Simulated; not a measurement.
# N2O8Ag4, a composed functional: a self-consistent calculation at fixed positions

Program: an electronic-structure code (development build), plane waves with its own PAW datasets. The cell is a known structure type with other elements put in, at an estimated volume, with no exact symmetry. It was generated, and needn't be a real material.

## Input

Lengths are in Å, energies in eV and positions fractional. Keys for the starting density, mixing and convergence are left out.

```yaml
crystal:
  lattice:
    - [-5.60399023, -0.00025248, 0.00197795]
    - [2.80025019, -0.00480416, 4.94037353]
    - [2.80227105, 6.11770498, -0.00709746]
  atoms:
    - { symbol: "N", position: [0.127418, 0.255748, 0.256103] }
    - { symbol: "N", position: [0.881724, 0.764821, 0.747153] }
    - { symbol: O, position: [0.28279, 0.405868, 0.110923] }
    - { symbol: O, position: [0.141798, 0.426153, 0.395909] }
    - { symbol: O, position: [0.2565, 0.078843, 0.378023] }
    - { symbol: O, position: [0.83735, 0.078012, 0.110717] }
    - { symbol: O, position: [0.71609, 0.573533, 0.890769] }
    - { symbol: O, position: [0.870603, 0.581425, 0.624047] }
    - { symbol: O, position: [0.752325, 0.921779, 0.613462] }
    - { symbol: O, position: [0.171451, 0.918214, 0.888695] }
    - { symbol: Ag, position: [0.438843, 0.879046, 0.246688] }
    - { symbol: Ag, position: [0.797455, 0.608313, 0.253869] }
    - { symbol: Ag, position: [0.561344, 0.112392, 0.756228] }
    - { symbol: Ag, position: [0.187577, 0.388267, 0.736533] }
kpoints:
  mp_grid: { grid: [4, 4, 3], shift: [0.0, 0.5, 0.0] }
magnetization:
  spin_polarized: false
scf:
  occupations: { method: fermi_dirac }
  lower_state_search: "off"
hamiltonian:
  pseudopotentials: { kind: paw }
  xc: { exchange: { rpw86: 0.37, slater: 0.63 }, correlation: vwn5 }
basis:
  ecutwfc: 420
```

## Result

- Free energy: -35437.9323 eV per cell, -2531.2809 eV per atom (its zero depends on the PAW datasets)
- Energy extrapolated to zero smearing: -35437.8046 eV per cell
- Valence electrons: 134
- k-points at the start of the run: 24
- Spin: not polarised

Electrons near each atom are the smooth valence density's integral over a sphere (radii in Å: N 1.02, O 0.95, Ag 1.40). The spheres may overlap, only waves up to 11 Å⁻¹ are summed, and the values aren't ionic charges.

| Atom | Electrons |
|---|---|
| N 1 | 5.61 |
| N 2 | 5.74 |
| O 3 | 5.66 |
| O 4 | 5.69 |
| O 5 | 5.66 |
| O 6 | 5.67 |
| O 7 | 5.58 |
| O 8 | 5.70 |
| O 9 | 5.76 |
| O 10 | 5.73 |
| Ag 11 | 17.87 |
| Ag 12 | 17.85 |
| Ag 13 | 17.85 |
| Ag 14 | 17.90 |

Long-wave Fourier components of the smooth valence density, as its integral over the cell times exp(-iG·r), in electrons:

| h k l | d, Å | Re | Im |
|---|---|---|---|
| 0 0 1 | 6.118 | -0.53 | 0.21 |
| 0 1 0 | 4.941 | -0.53 | 0.08 |
| 1 0 -1 | 4.531 | -3.67 | -0.81 |
| 1 -1 0 | 4.529 | -3.55 | 0.83 |
| 1 0 0 | 4.528 | -3.09 | -0.07 |
| 1 -1 -1 | 4.526 | 3.39 | 0.02 |
| 0 1 -1 | 3.848 | -16.6 | -0.36 |
| 0 1 1 | 3.840 | 20.7 | 0.58 |
| 1 0 -2 | 3.130 | 0.73 | 1.09 |
| 1 -1 1 | 3.129 | 0.88 | -3.23 |
| 1 0 1 | 3.127 | -4.23 | 2.80 |
| 1 -1 -2 | 3.126 | -4.94 | 1.98 |
| 0 0 2 | 3.059 | -51.6 | -1.08 |
| 2 -1 -1 | 2.802 | -1.88 | -0.64 |

This state isn't known to be the ground state.
